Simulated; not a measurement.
# NS2Cl6Sb, HSE06: a self-consistent calculation at fixed positions

Program: an electronic-structure code (development build), plane waves with its own PAW datasets. The cell is strained, with displaced atoms. It was generated, and needn't be a real material.

## Input

Lengths are in Å, energies in eV and positions fractional. Keys for the starting density, mixing and convergence are left out.

```yaml
crystal:
  lattice:
    - [-0.011745, -0.155031, 6.982721]
    - [4.846913, -4.190165, 3.571085]
    - [4.837151, 4.16509, -3.586534]
  atoms:
    - { symbol: "N", position: [0.028097, 0.47231, 0.526063] }
    - { symbol: S, position: [0.192784, 0.306666, 0.686705] }
    - { symbol: S, position: [0.79143, 0.686462, 0.306102] }
    - { symbol: Cl, position: [0.286666, 0.687516, 0.287189] }
    - { symbol: Cl, position: [0.673423, 0.356353, 0.695634] }
    - { symbol: Sb, position: [0.991664, 0.002629, 0.009493] }
    - { symbol: Cl, position: [0.258139, 0.180318, 0.186962] }
    - { symbol: Cl, position: [0.278119, 0.78602, 0.848481] }
    - { symbol: Cl, position: [0.788766, 0.149319, 0.196289] }
    - { symbol: Cl, position: [0.753109, 0.840395, 0.839948] }
kpoints:
  mp_grid: { grid: [2, 2, 2], shift: [0, 0, 0] }
magnetization:
  spin_polarized: false
scf:
  occupations: { method: methfessel_paxton, width: 0.1266 }
hamiltonian:
  pseudopotentials: { kind: paw }
  xc: hse06
total_charge: -2
basis:
  ecutwfc: 420
```

## Result

The hybrid ran on the mesh above. Its free energy and density were then corrected to a 4×3×3 mesh, by adding the change that a PBE run showed between the two meshes.

- Free energy: -15152.4160 eV per cell, -1515.2416 eV per atom (its zero depends on the PAW datasets)
- Valence electrons: 76
- k-points at the start of the run: 8
- Spin: not polarised

Electrons near each atom are the smooth valence density's integral over a sphere (radii in Å: N 1.02, S 1.32, Cl 1.28, Sb 1.40). The spheres may overlap, only waves up to 11 Å⁻¹ are summed, and the values aren't ionic charges.

| Atom | Electrons |
|---|---|
| N 1 | 5.43 |
| S 2 | 6.50 |
| S 3 | 5.25 |
| Cl 4 | 6.29 |
| Cl 5 | 6.22 |
| Sb 6 | 13.29 |
| Cl 7 | 6.28 |
| Cl 8 | 6.27 |
| Cl 9 | 6.38 |
| Cl 10 | 6.36 |

Long-wave Fourier components of the smooth valence density, as its integral over the cell times exp(-iG·r), in electrons:

| h k l | d, Å | Re | Im |
|---|---|---|---|
| 0 1 0 | 6.272 | 9.37 | 0.56 |
| 0 0 1 | 6.239 | 12.4 | -1.64 |
| 1 0 -1 | 5.670 | 10.5 | 3.17 |
| 1 1 0 | 5.652 | 11.0 | 0.55 |
| 1 1 -1 | 5.431 | 16.2 | 2.12 |
| 1 0 0 | 5.202 | 15.2 | -0.48 |
| 0 1 1 | 4.842 | 22.1 | -0.88 |
| 0 1 -1 | 4.097 | 21.3 | 6.35 |
| 1 2 0 | 3.615 | 9.83 | 4.42 |
| 1 0 -2 | 3.612 | 14.3 | 2.69 |
| 1 -1 -1 | 3.555 | 11.1 | 2.41 |
| 1 1 1 | 3.534 | 14.0 | -0.21 |
| 2 1 -1 | 3.489 | 10.7 | 3.54 |
| 1 2 -1 | 3.379 | 5.78 | 3.98 |

This state isn't known to be the ground state.
